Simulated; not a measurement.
# K2OsCl6, PBE: a self-consistent calculation at fixed positions

Program: an electronic-structure code (development build), plane waves with its own PAW datasets. The cell matches entry 1011311 of the Crystallography Open Database, at 1.043 times its volume per atom.

## Input

Lengths are in Å, energies in eV and positions fractional. Keys for the starting density, mixing and convergence are left out.

```yaml
crystal:
  lattice:
    - [0.0, 4.933633, 4.933633]
    - [4.933633, 0.0, 4.933633]
    - [4.933633, 4.933633, 0.0]
  atoms:
    - { symbol: K, position: [0.25, 0.25, 0.25] }
    - { symbol: K, position: [0.75, 0.75, 0.75] }
    - { symbol: Os, position: [0.0, 0.0, 0.0] }
    - { symbol: Cl, position: [0.757, 0.243, 0.243] }
    - { symbol: Cl, position: [0.243, 0.757, 0.243] }
    - { symbol: Cl, position: [0.243, 0.757, 0.757] }
    - { symbol: Cl, position: [0.757, 0.243, 0.757] }
    - { symbol: Cl, position: [0.243, 0.243, 0.757] }
    - { symbol: Cl, position: [0.757, 0.757, 0.243] }
kpoints:
  mp_grid: { grid: [3, 3, 3], shift: [0.0, 0.0, 0.0] }
magnetization:
  spin_polarized: false
scf:
  occupations: { method: fermi_dirac }
  lower_state_search: "off"
hamiltonian:
  pseudopotentials: { kind: paw }
  xc: pbe
basis:
  ecutwfc: 420
```

## Result

- Free energy: -20947.3718 eV per cell, -2327.4858 eV per atom (its zero depends on the PAW datasets)
- Energy extrapolated to zero smearing: -20947.2279 eV per cell
- Valence electrons: 76
- k-points at the start of the run: 4
- Spin: not polarised

Electrons near each atom are the smooth valence density's integral over a sphere (radii in Å: K 1.40, Os 1.40, Cl 1.28). The spheres may overlap, only waves up to 11 Å⁻¹ are summed, and the values aren't ionic charges.

| Atom | Electrons |
|---|---|
| K 1 | 7.79 |
| K 2 | 7.79 |
| Os 3 | 14.66 |
| Cl 4 | 6.21 |
| Cl 5 | 6.21 |
| Cl 6 | 6.21 |
| Cl 7 | 6.21 |
| Cl 8 | 6.21 |
| Cl 9 | 6.21 |

Long-wave Fourier components of the smooth valence density, as its integral over the cell times exp(-iG·r), in electrons:

| h k l | d, Å | Re | Im |
|---|---|---|---|
| 0 0 1 | 5.697 | 14.8 | 0.00 |
| 0 1 0 | 5.697 | 14.8 | 0.00 |
| 1 0 0 | 5.697 | 14.8 | 0.00 |
| 1 1 1 | 5.697 | 14.8 | 0.00 |
| 0 1 1 | 4.934 | 9.71 | 0.00 |
| 1 0 1 | 4.934 | 9.71 | 0.00 |
| 1 1 0 | 4.934 | 9.71 | 0.00 |
| 0 1 -1 | 3.489 | 13.1 | 0.00 |
| 1 0 -1 | 3.489 | 13.1 | 0.00 |
| 1 1 2 | 3.489 | 13.1 | 0.00 |
| 1 2 1 | 3.489 | 13.1 | 0.00 |
| 1 -1 0 | 3.489 | 13.1 | 0.00 |
| 2 1 1 | 3.489 | 13.1 | 0.00 |
| 0 1 2 | 2.975 | 8.58 | 0.00 |

This state isn't known to be the ground state.
